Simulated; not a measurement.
# YPd2Si2, a composed functional: a self-consistent calculation at fixed positions

Program: an electronic-structure code (development build), plane waves with its own PAW datasets. The cell is strained, with displaced atoms. It was generated, and needn't be a real material.

## Input

Lengths are in Å, energies in eV and positions fractional. Keys for the starting density, mixing and convergence are left out.

```yaml
crystal:
  lattice:
    - [0.063641, 4.221126, -0.111519]
    - [4.249218, 0.063641, 0.011949]
    - [2.142175, 2.275422, -5.159586]
  atoms:
    - { symbol: "Y", position: [0.027804, 0.097584, 0.975818] }
    - { symbol: Pd, position: [0.730288, 0.299654, 0.442067] }
    - { symbol: Pd, position: [0.228089, 0.732399, 0.507825] }
    - { symbol: Si, position: [0.420976, 0.391749, 0.259546] }
    - { symbol: Si, position: [0.562989, 0.566335, 0.782555] }
kpoints:
  mp_grid: { grid: [3, 3, 2], shift: [0, 0, 0] }
magnetization:
  spin_polarized: false
scf:
  occupations: { method: fermi_dirac, width: 0.1374 }
hamiltonian:
  pseudopotentials: { kind: paw }
  xc:
    exchange: pbe
    correlation: pbe
    exx: { coeff: 0.279, omega: 0.115 }
basis:
  ecutwfc: 420
```

## Result

The hybrid ran on the mesh above. Its free energy and density were then corrected to a 5×5×4 mesh, by adding the change that a PBE run showed between the two meshes.

- Free energy: -19078.2476 eV per cell, -3815.6495 eV per atom (its zero depends on the PAW datasets)
- Valence electrons: 55
- k-points at the start of the run: 10
- Spin: not polarised

Electrons near each atom are the smooth valence density's integral over a sphere (radii in Å: Y 1.40, Pd 1.40, Si 1.40). The spheres may overlap, only waves up to 11 Å⁻¹ are summed, and the values aren't ionic charges.

| Atom | Electrons |
|---|---|
| Y 1 | 8.82 |
| Pd 2 | 17.72 |
| Pd 3 | 17.52 |
| Si 4 | 4.28 |
| Si 5 | 3.45 |

Long-wave Fourier components of the smooth valence density, as its integral over the cell times exp(-iG·r), in electrons:

| h k l | d, Å | Re | Im |
|---|---|---|---|
| 0 0 1 | 5.104 | -21.3 | -3.54 |
| 1 0 1 | 3.971 | 10.3 | 1.57 |
| 0 1 0 | 3.931 | -3.56 | -3.77 |
| 0 1 1 | 3.912 | 3.93 | -3.08 |
| 1 0 0 | 3.826 | 3.37 | -1.30 |
| 1 1 1 | 3.038 | -17.1 | -7.49 |
| 1 -1 0 | 2.948 | -15.4 | -3.25 |
| 1 0 2 | 2.719 | -1.94 | -3.43 |
| 0 1 -1 | 2.665 | 12.0 | -5.11 |
| 1 1 2 | 2.650 | 22.6 | 5.00 |
| 0 1 2 | 2.647 | 9.35 | -0.59 |
| 1 -1 1 | 2.600 | 20.9 | 9.59 |
| 1 0 -1 | 2.582 | 0.05 | -1.20 |
| 1 1 0 | 2.574 | 23.4 | -2.16 |

This state isn't known to be the ground state.
